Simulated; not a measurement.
# S4LuIn2, PBE: a self-consistent calculation at fixed positions

Program: an electronic-structure code (development build), plane waves with its own PAW datasets. The cell is a known structure type with other elements put in, then strained and with its atoms displaced. It was generated, and needn't be a real material.

## Input

Lengths are in Å, energies in eV and positions fractional. Keys for the starting density, mixing and convergence are left out.

```yaml
crystal:
  lattice:
    - [3.955587, -0.010063, -0.018796]
    - [-1.986508, 3.454551, 0.00892]
    - [-2.04101, 1.153101, 12.631506]
  atoms:
    - { symbol: S, position: [0.359736, 0.484438, 0.368151] }
    - { symbol: S, position: [0.282338, 0.690333, 0.884677] }
    - { symbol: S, position: [0.882611, 0.144363, 0.632901] }
    - { symbol: S, position: [0.012981, 0.91852, 0.118884] }
    - { symbol: Lu, position: [0.45004, 0.602168, 0.191824] }
    - { symbol: In, position: [0.207451, 0.864467, 0.48272] }
    - { symbol: In, position: [0.91855, 0.08277, 0.815003] }
kpoints:
  mp_grid: { grid: [5, 5, 2], shift: [0.5, 0.0, 0.0] }
magnetization:
  spin_polarized: false
scf:
  occupations: { method: fermi_dirac, width: 0.0251 }
  lower_state_search: "off"
hamiltonian:
  pseudopotentials: { kind: paw }
  xc: pbe
basis:
  ecutwfc: 420
```

## Result

- Free energy: -29540.5874 eV per cell, -4220.0839 eV per atom (its zero depends on the PAW datasets)
- Energy extrapolated to zero smearing: -29540.5849 eV per cell
- Valence electrons: 75
- k-points at the start of the run: 26
- Spin: not polarised

Electrons near each atom are the smooth valence density's integral over a sphere (radii in Å: S 1.32, Lu 1.40, In 1.40). The spheres may overlap, only waves up to 11 Å⁻¹ are summed, and the values aren't ionic charges.

| Atom | Electrons |
|---|---|
| S 1 | 5.52 |
| S 2 | 5.43 |
| S 3 | 5.31 |
| S 4 | 5.63 |
| Lu 5 | 23.33 |
| In 6 | 11.33 |
| In 7 | 11.68 |

Long-wave Fourier components of the smooth valence density, as its integral over the cell times exp(-iG·r), in electrons:

| h k l | d, Å | Re | Im |
|---|---|---|---|
| 0 0 1 | 12.622 | 1.97 | -12.6 |
| 0 0 2 | 6.311 | -13.4 | -4.66 |
| 0 0 3 | 4.207 | -33.9 | 3.07 |
| 0 1 0 | 3.435 | -1.67 | 15.1 |
| 1 -1 -1 | 3.427 | 5.00 | 22.6 |
| 1 0 0 | 3.408 | -5.09 | -13.5 |
| 0 1 1 | 3.393 | 9.70 | 22.3 |
| 1 -1 0 | 3.379 | 12.4 | 20.5 |
| 1 0 -1 | 3.374 | 7.49 | -18.0 |
| 0 1 -1 | 3.241 | -20.7 | -19.0 |
| 1 -1 -2 | 3.241 | -18.8 | -15.0 |
| 1 0 1 | 3.211 | -14.8 | 27.6 |
| 0 0 4 | 3.155 | -2.87 | 13.4 |
| 0 1 2 | 3.139 | 16.5 | 8.45 |

This state isn't known to be the ground state.
